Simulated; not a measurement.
# B2GdRh3, PBE: a self-consistent calculation at fixed positions

Program: an electronic-structure code (development build), plane waves with its own PAW datasets. The cell matches entry 1510706 of the Crystallography Open Database, at 1.030 times its volume per atom.

## Input

Lengths are in Å, energies in eV and positions fractional. Keys for the starting density, mixing and convergence are left out.

```yaml
crystal:
  lattice:
    - [5.456934, 0.0, 0.0]
    - [-2.728467, 4.725848, 0.0]
    - [0.0, 0.0, 3.143065]
  atoms:
    - { symbol: B, position: [0.3333, 0.6667, 0.0] }
    - { symbol: B, position: [0.6666, 0.3333, 0.0] }
    - { symbol: Gd, position: [0.0, 0.0, 0.0] }
    - { symbol: Rh, position: [0.5, 0.0, 0.5] }
    - { symbol: Rh, position: [0.5, 0.5, 0.5] }
    - { symbol: Rh, position: [0.0, 0.5, 0.5] }
kpoints:
  mp_grid: { grid: [4, 4, 6], shift: [0.0, 0.0, 0.0] }
magnetization:
  spin_polarized: false
scf:
  occupations: { method: fermi_dirac }
  lower_state_search: "off"
hamiltonian:
  pseudopotentials: { kind: paw }
  xc: pbe
basis:
  ecutwfc: 420
```

## Result

- Free energy: -28849.8020 eV per cell, -4808.3003 eV per atom (its zero depends on the PAW datasets)
- Energy extrapolated to zero smearing: -28849.3637 eV per cell
- Valence electrons: 75
- k-points at the start of the run: 28
- Spin: not polarised

Electrons near each atom are the smooth valence density's integral over a sphere (radii in Å: B 1.15, Gd 1.40, Rh 1.40). The spheres may overlap, only waves up to 11 Å⁻¹ are summed, and the values aren't ionic charges.

| Atom | Electrons |
|---|---|
| B 1 | 2.94 |
| B 2 | 2.94 |
| Gd 3 | 15.90 |
| Rh 4 | 16.57 |
| Rh 5 | 16.57 |
| Rh 6 | 16.57 |

Long-wave Fourier components of the smooth valence density, as its integral over the cell times exp(-iG·r), in electrons:

| h k l | d, Å | Re | Im |
|---|---|---|---|
| 0 1 0 | 4.726 | -2.07 | 0.00 |
| 1 0 0 | 4.726 | -2.07 | 0.00 |
| 1 -1 0 | 4.726 | -2.07 | 0.00 |
| 0 0 1 | 3.143 | -19.5 | 0.00 |
| 1 1 0 | 2.728 | 1.92 | 0.00 |
| 1 -2 0 | 2.728 | 1.92 | 0.00 |
| 2 -1 0 | 2.728 | 1.92 | 0.00 |
| 0 1 1 | 2.617 | 17.6 | 0.00 |
| 0 1 -1 | 2.617 | 17.6 | 0.00 |
| 1 0 1 | 2.617 | 17.6 | 0.00 |
| 1 0 -1 | 2.617 | 17.6 | 0.00 |
| 1 -1 1 | 2.617 | 17.6 | 0.00 |
| 1 -1 -1 | 2.617 | 17.6 | 0.00 |
| 0 2 0 | 2.363 | 32.5 | 0.00 |

This state isn't known to be the ground state.
